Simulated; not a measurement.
# ICN2, B3LYP5: a self-consistent calculation at fixed positions

Program: an electronic-structure code (development build), plane waves with its own PAW datasets. The cell is a known structure type with other elements put in, at an estimated volume. It was generated, and needn't be a real material.

## Input

Lengths are in Å, energies in eV and positions fractional. Keys for the starting density, mixing and convergence are left out.

```yaml
crystal:
  lattice:
    - [3.928838, 0.0, 0.0]
    - [-1.964419, 3.402478, 0.0]
    - [0.0, -2.268315, 5.39739]
  atoms:
    - { symbol: I, position: [0.0, 0.0, 0.0] }
    - { symbol: C, position: [0.5, 0.0, 0.5] }
    - { symbol: "N", position: [0.4175, 0.835, 0.2525] }
    - { symbol: "N", position: [0.5825, 0.165, 0.7475] }
kpoints:
  mp_grid: { grid: [4, 4, 2], shift: [0, 0, 0] }
magnetization:
  spin_polarized: false
scf:
  occupations: { method: fermi_dirac, width: 0.0271 }
hamiltonian:
  pseudopotentials: { kind: paw }
  xc: b3lyp5
basis:
  ecutwfc: 420
```

## Result

The hybrid ran on the mesh above. Its free energy and density were then corrected to a 5×6×4 mesh, by adding the change that a BLYP run showed between the two meshes.

- Free energy: -8537.5551 eV per cell, -2134.3888 eV per atom (its zero depends on the PAW datasets)
- Valence electrons: 31
- k-points at the start of the run: 14
- Spin: not polarised

Electrons near each atom are the smooth valence density's integral over a sphere (radii in Å: I 1.40, C 1.06, N 1.02). The spheres may overlap, only waves up to 11 Å⁻¹ are summed, and the values aren't ionic charges.

| Atom | Electrons |
|---|---|
| I 1 | 14.84 |
| C 2 | 4.57 |
| N 3 | 4.92 |
| N 4 | 4.92 |

Long-wave Fourier components of the smooth valence density, as its integral over the cell times exp(-iG·r), in electrons:

| h k l | d, Å | Re | Im |
|---|---|---|---|
| 0 0 1 | 5.397 | 10.7 | 0.00 |
| 0 1 -1 | 3.330 | 2.28 | 0.00 |
| 1 0 0 | 3.330 | 2.28 | 0.00 |
| 1 -1 0 | 3.330 | 2.28 | 0.00 |
| 0 1 0 | 3.137 | 16.2 | 0.00 |
| 1 0 -1 | 3.137 | 16.2 | 0.00 |
| 1 -1 1 | 3.137 | 16.2 | 0.00 |
| 0 0 2 | 2.699 | 4.86 | 0.00 |
| 0 1 -2 | 2.605 | 7.74 | 0.00 |
| 1 0 1 | 2.605 | 7.76 | 0.00 |
| 1 -1 -1 | 2.605 | 7.76 | 0.00 |
| 0 1 1 | 2.346 | 10.7 | 0.00 |
| 1 0 -2 | 2.346 | 10.7 | 0.00 |
| 1 -1 2 | 2.346 | 10.7 | 0.00 |

This state isn't known to be the ground state.
